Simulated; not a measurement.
# BrBi2O4Yb, PBE: a self-consistent calculation at fixed positions

Program: an electronic-structure code (development build), plane waves with its own PAW datasets. The cell is strained, with displaced atoms. It was generated, and needn't be a real material.

## Input

Lengths are in Å, energies in eV and positions fractional. Keys for the starting density, mixing and convergence are left out.

```yaml
crystal:
  lattice:
    - [3.742784, -0.037844, -0.021283]
    - [-0.037844, 3.804326, -0.014159]
    - [-0.050485, -0.033588, 9.085107]
  atoms:
    - { symbol: Br, position: [0.998445, 0.990026, 0.490956] }
    - { symbol: Bi, position: [0.510235, 0.472338, 0.736135] }
    - { symbol: Bi, position: [0.480399, 0.483292, 0.263573] }
    - { symbol: O, position: [0.525501, 0.985819, 0.841658] }
    - { symbol: O, position: [0.987662, 0.50956, 0.84453] }
    - { symbol: O, position: [0.515627, 0.018612, 0.139114] }
    - { symbol: O, position: [0.005676, 0.51122, 0.141025] }
    - { symbol: Yb, position: [0.981357, 0.019556, 0.000354] }
kpoints:
  mp_grid: { grid: [5, 5, 2], shift: [0.0, 0.5, 0.5] }
magnetization:
  spin_polarized: false
scf:
  occupations: { method: fermi_dirac }
  lower_state_search: "off"
hamiltonian:
  pseudopotentials: { kind: paw }
  xc: pbe
basis:
  ecutwfc: 420
```

## Result

- Free energy: -43644.2565 eV per cell, -5455.5321 eV per atom (its zero depends on the PAW datasets)
- Energy extrapolated to zero smearing: -43644.1212 eV per cell
- Valence electrons: 85
- k-points at the start of the run: 25
- Spin: not polarised

Electrons near each atom are the smooth valence density's integral over a sphere (radii in Å: Br 1.40, Bi 1.40, O 0.95, Yb 1.40). The spheres may overlap, only waves up to 11 Å⁻¹ are summed, and the values aren't ionic charges.

| Atom | Electrons |
|---|---|
| Br 1 | 6.08 |
| Bi 2 | 13.01 |
| Bi 3 | 12.87 |
| O 4 | 5.77 |
| O 5 | 5.78 |
| O 6 | 5.76 |
| O 7 | 5.76 |
| Yb 8 | 22.23 |

Long-wave Fourier components of the smooth valence density, as its integral over the cell times exp(-iG·r), in electrons:

| h k l | d, Å | Re | Im |
|---|---|---|---|
| 0 0 1 | 9.085 | 27.8 | 0.33 |
| 0 0 2 | 4.542 | -2.99 | -0.26 |
| 0 1 0 | 3.804 | 3.33 | -4.14 |
| 1 0 0 | 3.742 | 3.37 | 3.13 |
| 0 1 -1 | 3.518 | 15.8 | -1.88 |
| 0 1 1 | 3.499 | 15.5 | -2.01 |
| 1 0 -1 | 3.474 | 18.1 | 3.28 |
| 1 0 1 | 3.446 | 13.3 | 2.55 |
| 0 0 3 | 3.028 | 0.78 | -3.34 |
| 0 1 -2 | 2.927 | 34.6 | -0.20 |
| 0 1 2 | 2.905 | 32.4 | 0.22 |
| 1 0 -2 | 2.904 | 34.0 | 1.45 |
| 1 0 2 | 2.872 | 32.7 | 2.25 |
| 1 -1 0 | 2.695 | 14.2 | 2.26 |

This state isn't known to be the ground state.
